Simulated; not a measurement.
# I4Er2C4, PBE: a self-consistent calculation at fixed positions

Program: an electronic-structure code (development build), plane waves with its own PAW datasets. The cell is a known structure type with other elements put in, at an estimated volume. It was generated, and needn't be a real material.

## Input

Lengths are in Å, energies in eV and positions fractional. Keys for the starting density, mixing and convergence are left out.

```yaml
crystal:
  lattice:
    - [7.12051549, 0.0, 0.0]
    - [0.0, 7.12051549, 0.0]
    - [0.0, 0.0, 4.68189666]
  atoms:
    - { symbol: I, position: [0.3624, 0.8624, 0.5] }
    - { symbol: I, position: [0.1376, 0.3624, 0.5] }
    - { symbol: I, position: [0.6376, 0.1376, 0.5] }
    - { symbol: I, position: [0.8624, 0.6376, 0.5] }
    - { symbol: Er, position: [0.0, 0.0, 0.0], spin: 3.0 }
    - { symbol: Er, position: [0.5, 0.5, 0.0], spin: -3.0 }
    - { symbol: C, position: [0.1619, 0.6619, 0.5] }
    - { symbol: C, position: [0.3381, 0.1619, 0.5] }
    - { symbol: C, position: [0.8381, 0.3381, 0.5] }
    - { symbol: C, position: [0.6619, 0.8381, 0.5] }
kpoints:
  mp_grid: { grid: [3, 3, 4], shift: [0.0, 0.0, 0.0] }
magnetization:
  spin_polarized: true
scf:
  occupations: { method: tetrahedron }
hamiltonian:
  pseudopotentials: { kind: paw }
  xc: pbe
basis:
  ecutwfc: 420
```

## Result

- Free energy: -55204.7118 eV per cell, -5520.4712 eV per atom (its zero depends on the PAW datasets)
- Valence electrons: 128
- k-points at the start of the run: 9
- Spin: collinear
- Total spin moment of the cell: about 0.0 μB

Electrons near each atom are the smooth valence density's integral over a sphere (radii in Å: I 1.40, Er 1.40, C 1.06). The spheres may overlap, only waves up to 11 Å⁻¹ are summed, and the values aren't ionic charges. The spin moments are the program's own, from other spheres that don't overlap.

| Atom | Electrons | Spin moment, μB |
|---|---|---|
| I 1 | 15.47 | 0.00 |
| I 2 | 15.47 | 0.00 |
| I 3 | 15.47 | 0.00 |
| I 4 | 15.47 | 0.00 |
| Er 5 | 19.81 | 2.21 |
| Er 6 | 19.81 | -2.21 |
| C 7 | 3.85 | 0.00 |
| C 8 | 3.85 | 0.00 |
| C 9 | 3.85 | 0.00 |
| C 10 | 3.85 | 0.00 |

Long-wave Fourier components of the smooth valence density, as its integral over the cell times exp(-iG·r), in electrons:

| h k l | d, Å | Re | Im |
|---|---|---|---|
| 1 1 0 | 5.035 | 9.85 | 0.00 |
| 1 -1 0 | 5.035 | 9.85 | 0.00 |
| 0 0 1 | 4.682 | -30.4 | 0.00 |
| 0 2 0 | 3.560 | 19.7 | 0.00 |
| 2 0 0 | 3.560 | 19.7 | 0.00 |
| 1 1 1 | 3.429 | 52.9 | 0.00 |
| 1 1 -1 | 3.429 | 52.9 | 0.00 |
| 1 -1 1 | 3.429 | 52.9 | 0.00 |
| 1 -1 -1 | 3.429 | 52.9 | 0.00 |
| 1 2 0 | 3.184 | 23.9 | 0.00 |
| 1 -2 0 | 3.184 | -23.9 | 0.00 |
| 2 1 0 | 3.184 | -23.9 | 0.00 |
| 2 -1 0 | 3.184 | 23.9 | 0.00 |
| 0 2 1 | 2.834 | 38.1 | 0.00 |

A later search on this cell and these settings reached a lower state, so the state above isn't the ground state. An open f shell has many self-consistent states, and a run often ends in a higher one.
